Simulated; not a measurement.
# In4O8H4, PBE: a self-consistent calculation at fixed positions

Program: an electronic-structure code (development build), plane waves with its own PAW datasets. The cell is a known structure type with other elements put in, then strained and with its atoms displaced. It was generated, and needn't be a real material.

## Input

Lengths are in Å, energies in eV and positions fractional. Keys for the starting density, mixing and convergence are left out.

```yaml
crystal:
  lattice:
    - [10.50847, 0.213063, -0.202664]
    - [0.064717, 3.150606, -0.044973]
    - [-0.093631, -0.068405, 4.760963]
  atoms:
    - { symbol: In, position: [0.353299, 0.207905, 0.571275] }
    - { symbol: In, position: [0.15458, 0.736438, 0.044333] }
    - { symbol: In, position: [0.862396, 0.270509, 0.971318] }
    - { symbol: In, position: [0.634639, 0.746185, 0.443262] }
    - { symbol: O, position: [0.190958, 0.233243, 0.291849] }
    - { symbol: O, position: [0.311319, 0.775485, 0.820348] }
    - { symbol: O, position: [0.703464, 0.253685, 0.193709] }
    - { symbol: O, position: [0.802386, 0.76188, 0.710688] }
    - { symbol: O, position: [0.453583, 0.737301, 0.297013] }
    - { symbol: O, position: [0.052562, 0.220041, 0.806102] }
    - { symbol: O, position: [0.942409, 0.774618, 0.181612] }
    - { symbol: O, position: [0.557224, 0.275139, 0.710562] }
    - { symbol: H, position: [0.423089, 0.759604, 0.095303] }
    - { symbol: H, position: [0.077503, 0.257645, 0.584999] }
    - { symbol: H, position: [0.9199, 0.78049, 0.420542] }
    - { symbol: H, position: [0.595213, 0.226101, 0.89731] }
kpoints:
  mp_grid: { grid: [2, 6, 4], shift: [0.0, 0.5, 0.0] }
magnetization:
  spin_polarized: false
scf:
  occupations: { method: cold, width: 0.0168 }
  lower_state_search: "off"
hamiltonian:
  pseudopotentials: { kind: paw }
  xc: pbe
basis:
  ecutwfc: 420
```

## Result

- Free energy: -26993.1657 eV per cell, -1687.0729 eV per atom (its zero depends on the PAW datasets)
- Energy extrapolated to zero smearing: -26993.1657 eV per cell
- Valence electrons: 104
- k-points at the start of the run: 24
- Spin: not polarised

Electrons near each atom are the smooth valence density's integral over a sphere (radii in Å: In 1.40, O 0.95, H 0.66). The spheres may overlap, only waves up to 11 Å⁻¹ are summed, and the values aren't ionic charges.

| Atom | Electrons |
|---|---|
| In 1 | 11.86 |
| In 2 | 12.03 |
| In 3 | 12.12 |
| In 4 | 11.89 |
| O 5 | 5.78 |
| O 6 | 5.82 |
| O 7 | 5.75 |
| O 8 | 5.72 |
| O 9 | 5.90 |
| O 10 | 5.80 |
| O 11 | 5.83 |
| O 12 | 5.90 |
| H 13 | 0.97 |
| H 14 | 0.76 |
| H 15 | 0.66 |
| H 16 | 1.04 |

Long-wave Fourier components of the smooth valence density, as the integral over the cell of the density times exp(-iG·r), in electrons:

| h k l | d, Å | Re | Im |
|---|---|---|---|
| 1 0 0 | 10.496 | -0.55 | -0.33 |
| 2 0 0 | 5.248 | -7.90 | 0.32 |
| 0 0 1 | 4.757 | 3.70 | 0.00 |
| 1 0 -1 | 4.396 | 23.0 | 0.58 |
| 1 0 1 | 4.272 | 26.3 | -1.29 |
| 2 0 -1 | 3.593 | 7.87 | 1.80 |
| 3 0 0 | 3.499 | -1.24 | 3.24 |
| 2 0 1 | 3.460 | -10.9 | 2.34 |
| 0 1 0 | 3.148 | 2.33 | 0.31 |
| 1 1 0 | 3.049 | 0.79 | -4.90 |
| 1 -1 0 | 2.982 | 0.05 | -0.95 |
| 3 0 -1 | 2.871 | -18.1 | -2.59 |
| 3 0 1 | 2.769 | -14.9 | 4.30 |
| 2 1 0 | 2.748 | 3.22 | 2.39 |

This state isn't known to be the ground state.
